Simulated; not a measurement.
# Mn4In4Ni8, PBE: a self-consistent calculation at fixed positions

Program: an electronic-structure code (development build), plane waves with its own PAW datasets. The cell is strained, with displaced atoms. It was generated, and needn't be a real material.

## Input

Lengths are in Å, energies in eV and positions fractional. Keys for the starting density, mixing and convergence are left out.

```yaml
crystal:
  lattice:
    - [-3.169205, 3.153903, 6.280631]
    - [3.130723, -3.151477, 6.260178]
    - [3.13202, 3.134746, -0.009014]
  atoms:
    - { symbol: Mn, position: [0.250823, 0.250212, 0.974675] }
    - { symbol: Mn, position: [0.247544, 0.757493, 0.50566] }
    - { symbol: Mn, position: [0.75344, 0.253487, 0.514754] }
    - { symbol: Mn, position: [0.74364, 0.75913, 0.986833] }
    - { symbol: In, position: [0.991008, 0.001104, 0.020155] }
    - { symbol: In, position: [0.001158, 0.506102, 0.493675] }
    - { symbol: In, position: [0.499007, 0.004282, 0.494361] }
    - { symbol: In, position: [0.497234, 0.502075, 0.993315] }
    - { symbol: Ni, position: [0.133644, 0.120271, 0.491573] }
    - { symbol: Ni, position: [0.118456, 0.624303, 0.012035] }
    - { symbol: Ni, position: [0.623287, 0.122381, 0.022427] }
    - { symbol: Ni, position: [0.625888, 0.619552, 0.515075] }
    - { symbol: Ni, position: [0.362573, 0.369128, 0.505826] }
    - { symbol: Ni, position: [0.370979, 0.869447, 0.014939] }
    - { symbol: Ni, position: [0.868146, 0.373383, 0.002545] }
    - { symbol: Ni, position: [0.882868, 0.86898, 0.482101] }
kpoints:
  mp_grid: { grid: [3, 3, 4], shift: [0.0, 0.5, 0.5] }
magnetization:
  spin_polarized: false
scf:
  occupations: { method: fermi_dirac }
  lower_state_search: "off"
hamiltonian:
  pseudopotentials: { kind: paw }
  xc: pbe
basis:
  ecutwfc: 420
```

## Result

- Free energy: -84698.2510 eV per cell, -5293.6407 eV per atom (its zero depends on the PAW datasets)
- Energy extrapolated to zero smearing: -84697.5503 eV per cell
- Valence electrons: 256
- k-points at the start of the run: 18
- Spin: not polarised

Electrons near each atom are the smooth valence density's integral over a sphere (radii in Å: Mn 1.40, In 1.40, Ni 1.38). The spheres may overlap, only waves up to 11 Å⁻¹ are summed, and the values aren't ionic charges.

| Atom | Electrons |
|---|---|
| Mn 1 | 14.21 |
| Mn 2 | 14.21 |
| Mn 3 | 14.17 |
| Mn 4 | 14.20 |
| In 5 | 11.60 |
| In 6 | 11.61 |
| In 7 | 11.59 |
| In 8 | 11.58 |
| Ni 9 | 17.54 |
| Ni 10 | 17.55 |
| Ni 11 | 17.56 |
| Ni 12 | 17.54 |
| Ni 13 | 17.56 |
| Ni 14 | 17.55 |
| Ni 15 | 17.53 |
| Ni 16 | 17.57 |

Long-wave Fourier components of the smooth valence density, as its integral over the cell times exp(-iG·r), in electrons:

| h k l | d, Å | Re | Im |
|---|---|---|---|
| 1 0 0 | 7.281 | 0.96 | -1.22 |
| 0 1 0 | 7.249 | 0.91 | 0.56 |
| 1 1 0 | 6.270 | -1.00 | 0.59 |
| 1 -1 0 | 4.457 | -0.17 | -2.85 |
| 0 0 1 | 4.431 | -0.28 | -2.61 |
| 2 1 0 | 3.791 | 1.96 | 5.67 |
| 1 0 -1 | 3.788 | -1.71 | 6.26 |
| 0 1 -1 | 3.786 | -1.77 | 6.63 |
| 1 0 1 | 3.783 | -1.51 | -0.21 |
| 1 2 0 | 3.778 | 0.29 | 2.49 |
| 0 1 1 | 3.776 | 1.99 | -5.51 |
| 2 0 0 | 3.640 | -14.1 | 0.44 |
| 1 1 -1 | 3.626 | -12.2 | 2.44 |
| 0 2 0 | 3.625 | -11.9 | 1.40 |

This state isn't known to be the ground state.
